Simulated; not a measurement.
# SGa2, r2SCAN0: a self-consistent calculation at fixed positions

Program: an electronic-structure code (development build), plane waves with its own PAW datasets. The cell is a known structure type with other elements put in, at an estimated volume. It was generated, and needn't be a real material.

## Input

Lengths are in Å, energies in eV and positions fractional. Keys for the starting density, mixing and convergence are left out.

```yaml
crystal:
  lattice:
    - [4.058471, 0.0, 0.0]
    - [-2.029236, 3.514742, 0.0]
    - [0.0, 0.0, 4.008639]
  atoms:
    - { symbol: S, position: [0.0, 0.0, 0.0] }
    - { symbol: Ga, position: [0.3333, 0.6667, 0.5] }
    - { symbol: Ga, position: [0.6666, 0.3333, 0.5] }
kpoints:
  mp_grid: { grid: [3, 3, 3], shift: [0, 0, 0] }
magnetization:
  spin_polarized: false
scf:
  occupations: { method: fermi_dirac }
hamiltonian:
  pseudopotentials: { kind: paw }
  xc: r2scan0
basis:
  ecutwfc: 500
```

## Result

The hybrid ran on the mesh above. Its free energy and density were then corrected to a 5×5×5 mesh, by adding the change that an r2SCAN run showed between the two meshes.

- Free energy: -8482.7367 eV per cell, -2827.5789 eV per atom (its zero depends on the PAW datasets)
- Valence electrons: 32
- k-points at the start of the run: 8
- Spin: not polarised

Electrons near each atom are the smooth valence density's integral over a sphere (radii in Å: S 1.32, Ga 1.40). The spheres may overlap, only waves up to 11 Å⁻¹ are summed, and the values aren't ionic charges.

| Atom | Electrons |
|---|---|
| S 1 | 5.17 |
| Ga 2 | 11.99 |
| Ga 3 | 11.99 |

Long-wave Fourier components of the smooth valence density, as its integral over the cell times exp(-iG·r), in electrons:

| h k l | d, Å | Re | Im |
|---|---|---|---|
| 0 0 1 | 4.009 | -16.9 | 0.00 |
| 0 1 0 | 3.515 | -6.42 | 0.00 |
| 1 0 0 | 3.515 | -6.42 | 0.00 |
| 1 -1 0 | 3.515 | -6.42 | 0.00 |
| 0 1 1 | 2.643 | 10.4 | 0.00 |
| 0 1 -1 | 2.643 | 10.4 | 0.00 |
| 1 0 1 | 2.643 | 10.5 | 0.00 |
| 1 0 -1 | 2.643 | 10.5 | 0.00 |
| 1 -1 1 | 2.643 | 10.5 | 0.00 |
| 1 -1 -1 | 2.643 | 10.5 | 0.00 |
| 1 -2 0 | 2.029 | 14.7 | 0.00 |
| 1 1 0 | 2.029 | 14.7 | 0.00 |
| 2 -1 0 | 2.029 | 14.7 | 0.01 |
| 0 0 2 | 2.004 | 15.0 | 0.00 |

This state isn't known to be the ground state.
